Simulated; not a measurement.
# Be4As8, PBE: a self-consistent calculation at fixed positions

Program: an electronic-structure code (development build), plane waves with its own PAW datasets. The cell is a known structure type with other elements put in, then strained and with its atoms displaced. It was generated, and needn't be a real material.

## Input

Lengths are in Å, energies in eV and positions fractional. Keys for the starting density, mixing and convergence are left out.

```yaml
crystal:
  lattice:
    - [5.150409, 0.006471, 4.5e-05]
    - [0.003601, 2.869304, 0.001901]
    - [0.0001, 0.00765, 11.559074]
  atoms:
    - { symbol: Be, position: [0.52219, 0.013916, 0.996023] }
    - { symbol: Be, position: [0.415412, 0.565663, 0.494041] }
    - { symbol: Be, position: [0.873411, 0.407988, 0.97881] }
    - { symbol: Be, position: [0.099501, 0.005327, 0.486431] }
    - { symbol: As, position: [0.297745, 0.443154, 0.108949] }
    - { symbol: As, position: [0.727199, 0.122198, 0.600559] }
    - { symbol: As, position: [0.33758, 0.061486, 0.361112] }
    - { symbol: As, position: [0.64284, 0.495141, 0.82698] }
    - { symbol: As, position: [0.849056, 0.487428, 0.384887] }
    - { symbol: As, position: [0.124602, 0.034729, 0.901164] }
    - { symbol: As, position: [0.801723, 0.995064, 0.188767] }
    - { symbol: As, position: [0.187555, 0.546144, 0.647152] }
kpoints:
  mp_grid: { grid: [4, 6, 2], shift: [0.5, 0.0, 0.0] }
magnetization:
  spin_polarized: false
scf:
  occupations: { method: gaussian, width: 0.21 }
  lower_state_search: "off"
hamiltonian:
  pseudopotentials: { kind: paw }
  xc: pbe
basis:
  ecutwfc: 420
```

## Result

- Free energy: -39212.3794 eV per cell, -3267.6983 eV per atom (its zero depends on the PAW datasets)
- Energy extrapolated to zero smearing: -39212.3221 eV per cell
- Valence electrons: 128
- k-points at the start of the run: 24
- Spin: not polarised

Electrons near each atom are the smooth valence density's integral over a sphere (radii in Å: Be 1.31, As 1.40). The spheres may overlap, only waves up to 11 Å⁻¹ are summed, and the values aren't ionic charges.

| Atom | Electrons |
|---|---|
| Be 1 | 2.31 |
| Be 2 | 2.76 |
| Be 3 | 2.69 |
| Be 4 | 3.05 |
| As 5 | 14.05 |
| As 6 | 14.06 |
| As 7 | 14.46 |
| As 8 | 14.05 |
| As 9 | 14.20 |
| As 10 | 14.27 |
| As 11 | 13.90 |
| As 12 | 14.14 |

Long-wave Fourier components of the smooth valence density, as its integral over the cell times exp(-iG·r), in electrons:

| h k l | d, Å | Re | Im |
|---|---|---|---|
| 0 0 1 | 11.559 | -5.42 | -1.82 |
| 0 0 2 | 5.779 | -4.63 | 2.95 |
| 1 0 0 | 5.150 | 4.79 | 0.76 |
| 1 0 1 | 4.705 | -0.62 | -8.81 |
| 1 0 -1 | 4.705 | -0.88 | -8.66 |
| 0 0 3 | 3.853 | 0.20 | 3.99 |
| 1 0 2 | 3.845 | 1.31 | -7.92 |
| 1 0 -2 | 3.845 | 5.17 | -9.68 |
| 1 0 3 | 3.085 | -4.40 | -7.80 |
| 1 0 -3 | 3.085 | 13.1 | -26.9 |
| 0 0 4 | 2.890 | -52.7 | 2.08 |
| 0 1 0 | 2.869 | -2.45 | -14.1 |
| 0 1 1 | 2.786 | -0.62 | -8.39 |
| 0 1 -1 | 2.784 | 3.10 | 11.8 |

This state isn't known to be the ground state.
